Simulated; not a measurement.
# NaCs2InF6, PBE: a self-consistent calculation at fixed positions

Program: an electronic-structure code (development build), plane waves with its own PAW datasets. The cell is a crystal's, with a point defect. It was generated, and needn't be a real material.

## Input

Lengths are in Å, energies in eV and positions fractional. Keys for the starting density, mixing and convergence are left out.

```yaml
crystal:
  lattice:
    - [0.044194, 4.552951, 4.554245]
    - [4.628552, 0.001613, 4.596826]
    - [4.645573, 4.612553, -0.015408]
  atoms:
    - { symbol: Na, position: [0.241435, 0.25925, 0.252328] }
    - { symbol: Cs, position: [0.740493, 0.748835, 0.757098] }
    - { symbol: In, position: [0.010393, 0.007419, 0.99243] }
    - { symbol: Cs, position: [0.502078, 0.502122, 0.504773] }
    - { symbol: F, position: [0.760461, 0.238946, 0.230197] }
    - { symbol: F, position: [0.221985, 0.76647, 0.227747] }
    - { symbol: F, position: [0.241257, 0.779151, 0.767437] }
    - { symbol: F, position: [0.763111, 0.222122, 0.776177] }
    - { symbol: F, position: [0.246287, 0.256018, 0.752096] }
    - { symbol: F, position: [0.766571, 0.780216, 0.206337] }
kpoints:
  mp_grid: { grid: [4, 4, 4], shift: [0.0, 0.5, 0.5] }
magnetization:
  spin_polarized: false
scf:
  occupations: { method: fermi_dirac }
  lower_state_search: "off"
hamiltonian:
  pseudopotentials: { kind: paw }
  xc: pbe
basis:
  ecutwfc: 420
```

## Result

- Free energy: -23283.0716 eV per cell, -2328.3072 eV per atom (its zero depends on the PAW datasets)
- Energy extrapolated to zero smearing: -23283.0716 eV per cell
- Valence electrons: 82
- k-points at the start of the run: 32
- Spin: not polarised

Electrons near each atom are the smooth valence density's integral over a sphere (radii in Å: Na 1.40, Cs 1.40, In 1.40, F 0.96). The spheres may overlap, only waves up to 11 Å⁻¹ are summed, and the values aren't ionic charges.

| Atom | Electrons |
|---|---|
| Na 1 | 8.02 |
| Cs 2 | 6.70 |
| In 3 | 11.55 |
| Cs 4 | 6.93 |
| F 5 | 6.69 |
| F 6 | 6.71 |
| F 7 | 6.71 |
| F 8 | 6.70 |
| F 9 | 6.71 |
| F 10 | 6.70 |

Long-wave Fourier components of the smooth valence density, as its integral over the cell times exp(-iG·r), in electrons:

| h k l | d, Å | Re | Im |
|---|---|---|---|
| 0 0 1 | 5.339 | 9.73 | -0.72 |
| 1 1 1 | 5.315 | 8.64 | 1.34 |
| 0 1 0 | 5.313 | 8.13 | -2.11 |
| 1 0 0 | 5.247 | 7.50 | -2.14 |
| 0 1 1 | 4.615 | 15.7 | 1.65 |
| 1 1 0 | 4.583 | 15.4 | 0.66 |
| 1 0 1 | 4.581 | 15.7 | -0.01 |
| 1 1 2 | 3.273 | 11.2 | 0.35 |
| 1 2 1 | 3.262 | 10.9 | 2.45 |
| 0 1 -1 | 3.261 | 11.4 | 0.61 |
| 1 0 -1 | 3.242 | 10.7 | 2.71 |
| 1 -1 0 | 3.230 | 10.7 | 0.94 |
| 2 1 1 | 3.220 | 10.5 | -2.02 |
| 1 2 2 | 2.791 | 0.40 | -3.41 |

This state isn't known to be the ground state.
